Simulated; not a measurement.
# LiCoI2, a composed functional: a self-consistent calculation at fixed positions

Program: an electronic-structure code (development build), plane waves with its own PAW datasets. The cell is a known structure type with other elements put in, at an estimated volume. It was generated, and needn't be a real material.

## Input

Lengths are in Å, energies in eV and positions fractional. Keys for the starting density, mixing and convergence are left out.

```yaml
crystal:
  lattice:
    - [2.017297, 3.494058, 0.0]
    - [-2.017297, 3.494058, 0.0]
    - [0.0, -2.329372, 6.713148]
  atoms:
    - { symbol: Li, position: [0.0, 0.0, 0.0] }
    - { symbol: Co, position: [0.5, 0.5, 0.5] }
    - { symbol: I, position: [0.2397, 0.2397, 0.7191] }
    - { symbol: I, position: [0.7603, 0.7603, 0.2809] }
kpoints:
  mp_grid: { grid: [3, 3, 2], shift: [0, 0, 0] }
magnetization:
  spin_polarized: false
scf:
  occupations: { method: fermi_dirac }
hamiltonian:
  pseudopotentials: { kind: paw }
  xc:
    exchange: pbe
    correlation: pbe
    exx: { coeff: 0.191, omega: 0.27 }
basis:
  ecutwfc: 420
```

## Result

The hybrid ran on the mesh above. Its free energy and density were then corrected to a 5×5×3 mesh, by adding the change that a PBE run showed between the two meshes.

- Free energy: -20362.5355 eV per cell, -5090.6339 eV per atom (its zero depends on the PAW datasets)
- Valence electrons: 54
- k-points at the start of the run: 8
- Spin: not polarised

Electrons near each atom are the smooth valence density's integral over a sphere (radii in Å: Li 1.40, Co 1.39, I 1.40). The spheres may overlap, only waves up to 11 Å⁻¹ are summed, and the values aren't ionic charges.

| Atom | Electrons |
|---|---|
| Li 1 | 2.45 |
| Co 2 | 16.36 |
| I 3 | 15.16 |
| I 4 | 15.16 |

Long-wave Fourier components of the smooth valence density, as its integral over the cell times exp(-iG·r), in electrons:

| h k l | d, Å | Re | Im |
|---|---|---|---|
| 0 0 1 | 6.713 | -19.2 | 0.00 |
| 0 1 0 | 3.443 | -10.1 | 0.00 |
| 1 0 0 | 3.443 | -10.1 | 0.00 |
| 1 1 -1 | 3.443 | -10.1 | 0.00 |
| 0 0 2 | 3.357 | -5.33 | 0.00 |
| 0 1 -1 | 3.301 | -6.59 | 0.00 |
| 1 0 -1 | 3.301 | -6.59 | 0.00 |
| 1 1 0 | 3.301 | -6.59 | 0.00 |
| 0 1 1 | 2.870 | 32.8 | 0.00 |
| 1 0 1 | 2.870 | 32.8 | 0.00 |
| 1 1 -2 | 2.870 | 33.1 | 0.00 |
| 0 1 -2 | 2.639 | -4.48 | 0.00 |
| 1 0 -2 | 2.639 | -4.48 | 0.00 |
| 1 1 1 | 2.639 | -4.41 | 0.00 |

A later search on this cell and these settings reached a state 177 meV per atom lower, so the state above isn't the ground state.
